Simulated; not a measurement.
# Cl6Ga2Rb2, r2SCAN: a self-consistent calculation at fixed positions

Program: an electronic-structure code (development build), plane waves with its own PAW datasets. The cell is a known structure type with other elements put in, at an estimated volume. It was generated, and needn't be a real material.

## Input

Lengths are in Å, energies in eV and positions fractional. Keys for the starting density, mixing and convergence are left out.

```yaml
crystal:
  lattice:
    - [0.0, 7.025913, 0.0]
    - [3.072545, -3.512957, 5.33272]
    - [5.192095, 3.512957, -5.33272]
  atoms:
    - { symbol: Cl, position: [0.2923, 0.2137, 0.6291] }
    - { symbol: Cl, position: [0.7077, 0.7863, 0.3709] }
    - { symbol: Ga, position: [0.0, 0.0, 0.0] }
    - { symbol: Rb, position: [0.7662, 0.278, 0.7456] }
    - { symbol: Rb, position: [0.2338, 0.722, 0.2544] }
    - { symbol: Ga, position: [0.5, 0.5, 0.5] }
    - { symbol: Cl, position: [0.2797, 0.2502, 0.1638] }
    - { symbol: Cl, position: [0.1933, 0.7498, 0.8362] }
    - { symbol: Cl, position: [0.7203, 0.7498, 0.8362] }
    - { symbol: Cl, position: [0.8067, 0.2502, 0.1638] }
kpoints:
  mp_grid: { grid: [3, 3, 3], shift: [0.0, 0.5, 0.5] }
magnetization:
  spin_polarized: false
scf:
  occupations: { method: methfessel_paxton, width: 0.2916 }
  lower_state_search: "off"
hamiltonian:
  pseudopotentials: { kind: paw }
  xc: r2scan
basis:
  ecutwfc: 500
```

## Result

- Free energy: -20651.3046 eV per cell, -2065.1305 eV per atom (its zero depends on the PAW datasets)
- Energy extrapolated to zero smearing: -20651.3095 eV per cell
- Valence electrons: 86
- k-points at the start of the run: 10
- Spin: not polarised

Electrons near each atom are the smooth valence density's integral over a sphere (radii in Å: Cl 1.28, Ga 1.40, Rb 1.40). The spheres may overlap, only waves up to 11 Å⁻¹ are summed, and the values aren't ionic charges.

| Atom | Electrons |
|---|---|
| Cl 1 | 6.25 |
| Cl 2 | 6.25 |
| Ga 3 | 11.88 |
| Rb 4 | 7.44 |
| Rb 5 | 7.44 |
| Ga 6 | 11.95 |
| Cl 7 | 6.22 |
| Cl 8 | 6.22 |
| Cl 9 | 6.22 |
| Cl 10 | 6.22 |

Long-wave Fourier components of the smooth valence density, as its integral over the cell times exp(-iG·r), in electrons:

| h k l | d, Å | Re | Im |
|---|---|---|---|
| 0 0 1 | 7.161 | 3.88 | 0.00 |
| 0 1 0 | 5.921 | 0.19 | 0.00 |
| 1 0 0 | 5.867 | 0.14 | 0.00 |
| 1 -1 1 | 5.867 | 0.14 | 0.00 |
| 0 1 -1 | 5.333 | 18.9 | 0.00 |
| 1 -1 0 | 5.309 | 19.5 | 0.00 |
| 1 0 1 | 5.309 | 19.5 | 0.00 |
| 0 1 1 | 4.053 | 20.1 | 0.00 |
| 1 -1 2 | 4.028 | 27.7 | 0.00 |
| 1 0 -1 | 4.028 | 27.7 | 0.00 |
| 0 0 2 | 3.580 | 0.79 | 0.00 |
| 1 -2 1 | 3.543 | 19.9 | 0.00 |
| 1 1 0 | 3.543 | 19.9 | 0.00 |
| 0 1 -2 | 3.518 | 25.7 | 0.00 |

This state isn't known to be the ground state.
